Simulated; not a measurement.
# Ir4Si4, PBE: a self-consistent calculation at fixed positions

Program: an electronic-structure code (development build), plane waves with its own PAW datasets. The cell is a known structure type with other elements put in, then strained and with its atoms displaced. It was generated, and needn't be a real material.

## Input

Lengths are in Å, energies in eV and positions fractional. Keys for the starting density, mixing and convergence are left out.

```yaml
crystal:
  lattice:
    - [6.106106, 0.080637, 0.045398]
    - [0.072035, 5.47735, -0.055749]
    - [0.025225, -0.034675, 3.36574]
  atoms:
    - { symbol: Ir, position: [0.198009, 0.007156, 0.26813] }
    - { symbol: Ir, position: [0.812594, 0.992502, 0.752247] }
    - { symbol: Ir, position: [0.67804, 0.493792, 0.74314] }
    - { symbol: Ir, position: [0.311834, 0.509812, 0.258946] }
    - { symbol: Si, position: [0.591041, 0.201644, 0.245155] }
    - { symbol: Si, position: [0.41556, 0.820166, 0.748543] }
    - { symbol: Si, position: [0.084096, 0.311157, 0.764858] }
    - { symbol: Si, position: [0.921666, 0.682915, 0.239385] }
kpoints:
  mp_grid: { grid: [3, 4, 5], shift: [0.5, 0.0, 0.0] }
magnetization:
  spin_polarized: false
scf:
  occupations: { method: fermi_dirac }
  lower_state_search: "off"
hamiltonian:
  pseudopotentials: { kind: paw }
  xc: pbe
basis:
  ecutwfc: 420
```

## Result

- Free energy: -50288.9977 eV per cell, -6286.1247 eV per atom (its zero depends on the PAW datasets)
- Energy extrapolated to zero smearing: -50288.9131 eV per cell
- Valence electrons: 84
- k-points at the start of the run: 31
- Spin: not polarised

Electrons near each atom are the smooth valence density's integral over a sphere (radii in Å: Ir 1.40, Si 1.40). The spheres may overlap, only waves up to 11 Å⁻¹ are summed, and the values aren't ionic charges.

| Atom | Electrons |
|---|---|
| Ir 1 | 16.40 |
| Ir 2 | 16.34 |
| Ir 3 | 16.41 |
| Ir 4 | 16.39 |
| Si 5 | 4.12 |
| Si 6 | 4.10 |
| Si 7 | 3.93 |
| Si 8 | 3.88 |

Long-wave Fourier components of the smooth valence density, as the integral over the cell of the density times exp(-iG·r), in electrons:

| h k l | d, Å | Re | Im |
|---|---|---|---|
| 1 0 0 | 6.104 | -1.55 | -0.73 |
| 0 1 0 | 5.475 | -0.13 | 0.18 |
| 1 1 0 | 4.131 | 16.8 | -0.08 |
| 1 -1 0 | 4.023 | 16.2 | -0.13 |
| 0 0 1 | 3.365 | -1.95 | 0.09 |
| 2 0 0 | 3.052 | -26.6 | 0.06 |
| 1 0 1 | 2.966 | -34.0 | 1.36 |
| 1 0 -1 | 2.928 | 34.0 | 1.31 |
| 0 1 -1 | 2.894 | -0.09 | -0.22 |
| 0 1 1 | 2.841 | 0.01 | 0.17 |
| 0 2 0 | 2.737 | 33.7 | -0.22 |
| 2 1 0 | 2.696 | -5.10 | 1.67 |
| 2 -1 0 | 2.636 | 1.74 | 1.78 |
| 1 1 -1 | 2.616 | -1.77 | 0.23 |

This state isn't known to be the ground state.
